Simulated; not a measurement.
# Zn2Ba2Sn2, PBE: a self-consistent calculation at fixed positions

Program: an electronic-structure code (development build), plane waves with its own PAW datasets. The cell is a known structure type with other elements put in, at an estimated volume. It was generated, and needn't be a real material.

## Input

Lengths are in Å, energies in eV and positions fractional. Keys for the starting density, mixing and convergence are left out.

```yaml
crystal:
  lattice:
    - [4.655071, 0.0, 0.0]
    - [-2.327535, 4.031414, 0.0]
    - [0.0, 0.0, 9.307269]
  atoms:
    - { symbol: Zn, position: [0.3333, 0.6667, 0.25] }
    - { symbol: Zn, position: [0.6666, 0.3333, 0.75] }
    - { symbol: Ba, position: [0.0, 0.0, 0.0] }
    - { symbol: Ba, position: [0.0, 0.0, 0.5] }
    - { symbol: Sn, position: [0.3333, 0.6667, 0.75] }
    - { symbol: Sn, position: [0.6666, 0.3333, 0.25] }
kpoints:
  mp_grid: { grid: [5, 5, 2], shift: [0.0, 0.0, 0.5] }
magnetization:
  spin_polarized: false
scf:
  occupations: { method: fermi_dirac, width: 0.0311 }
  lower_state_search: "off"
hamiltonian:
  pseudopotentials: { kind: paw }
  xc: pbe
basis:
  ecutwfc: 420
```

## Result

- Free energy: -30588.5169 eV per cell, -5098.0862 eV per atom (its zero depends on the PAW datasets)
- Energy extrapolated to zero smearing: -30588.5115 eV per cell
- Valence electrons: 72
- k-points at the start of the run: 9
- Spin: not polarised

Electrons near each atom are the smooth valence density's integral over a sphere (radii in Å: Zn 1.40, Ba 1.40, Sn 1.40). The spheres may overlap, only waves up to 11 Å⁻¹ are summed, and the values aren't ionic charges.

| Atom | Electrons |
|---|---|
| Zn 1 | 11.25 |
| Zn 2 | 11.25 |
| Ba 3 | 7.39 |
| Ba 4 | 7.39 |
| Sn 5 | 12.42 |
| Sn 6 | 12.42 |

Long-wave Fourier components of the smooth valence density, as the integral over the cell of the density times exp(-iG·r), in electrons:

| h k l | d, Å | Re | Im |
|---|---|---|---|
| 0 0 2 | 4.654 | -30.0 | 0.00 |
| 0 1 0 | 4.031 | -9.37 | 0.00 |
| 1 -1 0 | 4.031 | -9.38 | -0.01 |
| 1 0 0 | 4.031 | -9.38 | -0.01 |
| 0 1 1 | 3.699 | -0.56 | 0.00 |
| 0 1 -1 | 3.699 | 0.56 | 0.00 |
| 1 -1 1 | 3.699 | -0.56 | 0.00 |
| 1 -1 -1 | 3.699 | 0.56 | 0.00 |
| 1 0 1 | 3.699 | 0.56 | 0.00 |
| 1 0 -1 | 3.699 | -0.56 | 0.00 |
| 0 1 2 | 3.047 | 23.8 | 0.00 |
| 0 1 -2 | 3.047 | 23.8 | 0.00 |
| 1 0 2 | 3.047 | 23.8 | 0.01 |
| 1 0 -2 | 3.047 | 23.8 | 0.01 |

This state isn't known to be the ground state.
